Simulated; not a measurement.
# N4Be4Ca2, a composed functional: a self-consistent calculation at fixed positions

Program: an electronic-structure code (development build), plane waves with its own PAW datasets. The cell matches entry 1535033 of the Crystallography Open Database, at 0.989 times its volume per atom.

## Input

Lengths are in Å, energies in eV and positions fractional. Keys for the starting density, mixing and convergence are left out.

```yaml
crystal:
  lattice:
    - [-2.770413, 2.770413, 3.427063]
    - [2.770413, -2.770413, 3.427063]
    - [2.770413, 2.770413, -3.427063]
  atoms:
    - { symbol: "N", position: [0.3312, 0.8312, 0.1624] }
    - { symbol: "N", position: [0.8312, 0.6688, 0.5] }
    - { symbol: "N", position: [0.6688, 0.1688, 0.8376] }
    - { symbol: "N", position: [0.1688, 0.3312, 0.5] }
    - { symbol: Be, position: [0.8794, 0.3794, 0.2588] }
    - { symbol: Be, position: [0.3794, 0.1206, 0.5] }
    - { symbol: Be, position: [0.1206, 0.6206, 0.7412] }
    - { symbol: Be, position: [0.6206, 0.8794, 0.5] }
    - { symbol: Ca, position: [0.25, 0.25, 0.0] }
    - { symbol: Ca, position: [0.75, 0.75, 0.0] }
kpoints:
  mp_grid: { grid: [4, 4, 5], shift: [0.0, 0.0, 0.0] }
magnetization:
  spin_polarized: false
scf:
  occupations: { method: tetrahedron }
  lower_state_search: "off"
hamiltonian:
  pseudopotentials: { kind: paw }
  xc: { exchange: { slater: 0.56, rpw86: 0.44 }, correlation: pbe }
basis:
  ecutwfc: 420
```

## Result

- Free energy: -5452.5862 eV per cell, -545.2586 eV per atom (its zero depends on the PAW datasets)
- Valence electrons: 48
- k-points at the start of the run: 27
- Spin: not polarised

Electrons near each atom are the smooth valence density's integral over a sphere (radii in Å: N 1.02, Be 1.31, Ca 1.40). The spheres may overlap, only waves up to 11 Å⁻¹ are summed, and the values aren't ionic charges.

| Atom | Electrons |
|---|---|
| N 1 | 5.05 |
| N 2 | 5.05 |
| N 3 | 5.05 |
| N 4 | 5.05 |
| Be 5 | 3.99 |
| Be 6 | 3.99 |
| Be 7 | 3.99 |
| Be 8 | 3.99 |
| Ca 9 | 8.56 |
| Ca 10 | 8.56 |

Long-wave Fourier components of the smooth valence density, as its integral over the cell times exp(-iG·r), in electrons:

| h k l | d, Å | Re | Im |
|---|---|---|---|
| 0 0 1 | 3.918 | 7.72 | 0.00 |
| 1 -1 0 | 3.918 | 7.72 | 0.00 |
| 1 1 -1 | 3.427 | 6.24 | 0.00 |
| 1 -1 1 | 2.770 | 3.75 | 0.00 |
| 1 -1 -1 | 2.770 | 3.75 | 0.00 |
| 0 2 -1 | 2.579 | -13.5 | 0.00 |
| 1 1 0 | 2.579 | -13.5 | 0.00 |
| 1 1 -2 | 2.579 | -13.5 | 0.00 |
| 2 0 -1 | 2.579 | -13.5 | 0.00 |
| 0 1 1 | 2.330 | 7.32 | 0.00 |
| 0 1 -2 | 2.330 | -7.32 | 0.00 |
| 1 0 1 | 2.330 | -7.32 | 0.00 |
| 1 0 -2 | 2.330 | 7.32 | 0.00 |
| 1 -2 0 | 2.330 | -7.32 | 0.00 |

This state isn't known to be the ground state.
